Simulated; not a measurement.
# Si2Hg, r2SCAN: a self-consistent calculation at fixed positions

Program: an electronic-structure code (development build), plane waves with its own PAW datasets. The cell is a known structure type with other elements put in, then strained and with its atoms displaced. It was generated, and needn't be a real material.

## Input

Lengths are in Å, energies in eV and positions fractional. Keys for the starting density, mixing and convergence are left out.

```yaml
crystal:
  lattice:
    - [3.715532, -0.004089, -0.058617]
    - [-1.861307, 3.258129, 0.024445]
    - [-0.06571, -0.006295, 4.3098]
  atoms:
    - { symbol: Si, position: [0.458341, 0.695976, 0.446109] }
    - { symbol: Si, position: [0.732245, 0.38309, 0.524531] }
    - { symbol: Hg, position: [0.969976, 0.941496, 0.918842] }
kpoints:
  mp_grid: { grid: [6, 6, 4], shift: [0.5, 0.0, 0.0] }
magnetization:
  spin_polarized: false
scf:
  occupations: { method: fermi_dirac }
  lower_state_search: "off"
hamiltonian:
  pseudopotentials: { kind: paw }
  xc: r2scan
basis:
  ecutwfc: 500
```

## Result

- Free energy: -15102.4996 eV per cell, -5034.1665 eV per atom (its zero depends on the PAW datasets)
- Energy extrapolated to zero smearing: -15102.4762 eV per cell
- Valence electrons: 28
- k-points at the start of the run: 72
- Spin: not polarised

Electrons near each atom are the smooth valence density's integral over a sphere (radii in Å: Si 1.40, Hg 1.40). The spheres may overlap, only waves up to 11 Å⁻¹ are summed, and the values aren't ionic charges.

| Atom | Electrons |
|---|---|
| Si 1 | 3.98 |
| Si 2 | 4.05 |
| Hg 3 | 18.77 |

Long-wave Fourier components of the smooth valence density, as its integral over the cell times exp(-iG·r), in electrons:

| h k l | d, Å | Re | Im |
|---|---|---|---|
| 0 0 1 | 4.308 | 9.50 | 7.24 |
| 0 1 0 | 3.256 | 10.9 | 5.16 |
| 1 -1 0 | 3.229 | 12.4 | -2.15 |
| 1 0 0 | 3.223 | 11.5 | 3.47 |
| 1 0 -1 | 2.617 | 11.3 | -4.22 |
| 1 -1 -1 | 2.616 | 8.51 | -7.02 |
| 0 1 -1 | 2.601 | 11.3 | -1.72 |
| 0 1 1 | 2.594 | 7.95 | 8.24 |
| 1 -1 1 | 2.553 | 10.7 | 3.36 |
| 1 0 1 | 2.546 | 8.74 | 6.60 |
| 0 0 2 | 2.154 | 5.00 | 7.51 |
| 1 -2 0 | 1.876 | 5.58 | -3.58 |
| 1 1 0 | 1.872 | 5.71 | 3.84 |
| 2 -1 0 | 1.857 | 6.60 | 0.37 |

This state isn't known to be the ground state.
